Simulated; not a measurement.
# Ag2Te4SiGa, HSE06: a self-consistent calculation at fixed positions

Program: an electronic-structure code (development build), plane waves with its own PAW datasets. The cell is a crystal's, with a point defect. It was generated, and needn't be a real material.

## Input

Lengths are in Å, energies in eV and positions fractional. Keys for the starting density, mixing and convergence are left out.

```yaml
crystal:
  lattice:
    - [0.045275, 6.280849, -0.19947]
    - [6.172814, 0.045275, 0.008706]
    - [3.100779, 3.352444, -5.965013]
  atoms:
    - { symbol: Ag, position: [0.969615, 0.027107, 0.988355] }
    - { symbol: Ag, position: [0.764543, 0.292245, 0.46847] }
    - { symbol: Te, position: [0.361484, 0.347212, 0.813791] }
    - { symbol: Te, position: [0.682175, 0.161861, 0.230434] }
    - { symbol: Te, position: [0.816787, 0.863735, 0.757907] }
    - { symbol: Te, position: [0.221039, 0.64831, 0.201801] }
    - { symbol: Si, position: [0.483553, 0.448544, 0.008333] }
    - { symbol: Ga, position: [0.234101, 0.772322, 0.536434] }
kpoints:
  mp_grid: { grid: [2, 2, 2], shift: [0, 0, 0] }
magnetization:
  spin_polarized: false
scf:
  occupations: { method: methfessel_paxton, width: 0.2718 }
hamiltonian:
  pseudopotentials: { kind: paw }
  xc: hse06
basis:
  ecutwfc: 420
```

## Result

The hybrid ran on the mesh above. Its free energy and density were then corrected to a 4×4×3 mesh, by adding the change that a PBE run showed between the two meshes.

- Free energy: -47543.0171 eV per cell, -5942.8771 eV per atom (its zero depends on the PAW datasets)
- Valence electrons: 119
- k-points at the start of the run: 8
- Spin: not polarised

Electrons near each atom are the smooth valence density's integral over a sphere (radii in Å: Ag 1.40, Te 1.40, Si 1.40, Ga 1.40). The spheres may overlap, only waves up to 11 Å⁻¹ are summed, and the values aren't ionic charges.

| Atom | Electrons |
|---|---|
| Ag 1 | 18.34 |
| Ag 2 | 18.20 |
| Te 3 | 14.38 |
| Te 4 | 14.38 |
| Te 5 | 14.22 |
| Te 6 | 14.24 |
| Si 7 | 3.70 |
| Ga 8 | 11.80 |

Long-wave Fourier components of the smooth valence density, as its integral over the cell times exp(-iG·r), in electrons:

| h k l | d, Å | Re | Im |
|---|---|---|---|
| 0 0 1 | 5.861 | 3.55 | -0.04 |
| 1 0 1 | 5.682 | 10.3 | -6.28 |
| 0 1 0 | 5.469 | 11.2 | -9.89 |
| 0 1 1 | 5.454 | 5.92 | 4.08 |
| 1 0 0 | 5.388 | 10.0 | 9.11 |
| 1 1 1 | 4.431 | -9.74 | -6.07 |
| 1 -1 0 | 4.367 | -8.38 | 9.19 |
| 1 1 2 | 3.610 | 31.1 | -41.8 |
| 1 -1 1 | 3.583 | 41.5 | 52.2 |
| 1 1 0 | 3.464 | 43.8 | 31.8 |
| 1 -1 -1 | 3.425 | 33.8 | -29.8 |
| 1 0 2 | 3.416 | 8.51 | -0.56 |
| 0 1 -1 | 3.307 | 16.5 | -4.39 |
| 0 1 2 | 3.296 | 24.4 | -7.76 |

This state isn't known to be the ground state.
